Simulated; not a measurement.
# Br2Pt4, a composed functional: a self-consistent calculation at fixed positions

Program: an electronic-structure code (development build), plane waves with its own PAW datasets. The cell is a known structure type with other elements put in, at an estimated volume, with no exact symmetry. It was generated, and needn't be a real material.

## Input

Lengths are in Å, energies in eV and positions fractional. Keys for the starting density, mixing and convergence are left out.

```yaml
crystal:
  lattice:
    - [-0.04923946, 3.82094941, 3.80647123]
    - [3.69421437, 0.16889585, 3.58833691]
    - [3.82837767, 3.73697837, 0.03473256]
  atoms:
    - { symbol: Br, position: [0.980452, 0.005681, 0.969639] }
    - { symbol: Br, position: [0.282458, 0.252049, 0.228467] }
    - { symbol: Pt, position: [0.632872, 0.62904, 0.635549] }
    - { symbol: Pt, position: [0.172876, 0.639994, 0.598489] }
    - { symbol: Pt, position: [0.608866, 0.608742, 0.11069] }
    - { symbol: Pt, position: [0.631635, 0.122226, 0.632332] }
kpoints:
  mp_grid: { grid: [4, 5, 4], shift: [0.5, 0.0, 0.0] }
magnetization:
  spin_polarized: false
scf:
  occupations: { method: fermi_dirac }
  lower_state_search: "off"
hamiltonian:
  pseudopotentials: { kind: paw }
  xc:
    exchange: { pbe: { weight: 1.0, kappa: 0.745, mu: 0.1006 } }
    correlation: { pbe: { weight: 1.0, beta: 0.0488 } }
basis:
  ecutwfc: 420
```

## Result

- Free energy: -54809.4019 eV per cell, -9134.9003 eV per atom (its zero depends on the PAW datasets)
- Energy extrapolated to zero smearing: -54809.2812 eV per cell
- Valence electrons: 86
- k-points at the start of the run: 40
- Spin: not polarised

Electrons near each atom are the smooth valence density's integral over a sphere (radii in Å: Br 1.40, Pt 1.40). The spheres may overlap, only waves up to 11 Å⁻¹ are summed, and the values aren't ionic charges.

| Atom | Electrons |
|---|---|
| Br 1 | 5.97 |
| Br 2 | 5.99 |
| Pt 3 | 17.17 |
| Pt 4 | 17.06 |
| Pt 5 | 17.21 |
| Pt 6 | 17.25 |

Long-wave Fourier components of the smooth valence density, as its integral over the cell times exp(-iG·r), in electrons:

| h k l | d, Å | Re | Im |
|---|---|---|---|
| 1 0 0 | 4.430 | -19.7 | 13.3 |
| 1 1 1 | 4.353 | -13.1 | -14.7 |
| 0 0 1 | 4.292 | -14.1 | 16.2 |
| 0 1 0 | 4.092 | -14.4 | 14.9 |
| 0 1 1 | 3.782 | -2.35 | 0.00 |
| 1 0 1 | 3.687 | -3.46 | 1.15 |
| 1 1 0 | 3.670 | 6.85 | 0.45 |
| 1 0 -1 | 2.703 | 5.21 | 3.68 |
| 2 1 1 | 2.696 | 4.83 | 9.69 |
| 1 1 2 | 2.674 | 4.86 | -2.19 |
| 1 -1 0 | 2.607 | 4.14 | 2.24 |
| 1 2 1 | 2.570 | 2.83 | 2.94 |
| 0 1 -1 | 2.515 | 3.37 | -3.28 |
| 0 1 2 | 2.302 | 9.34 | 15.1 |

This state isn't known to be the ground state.
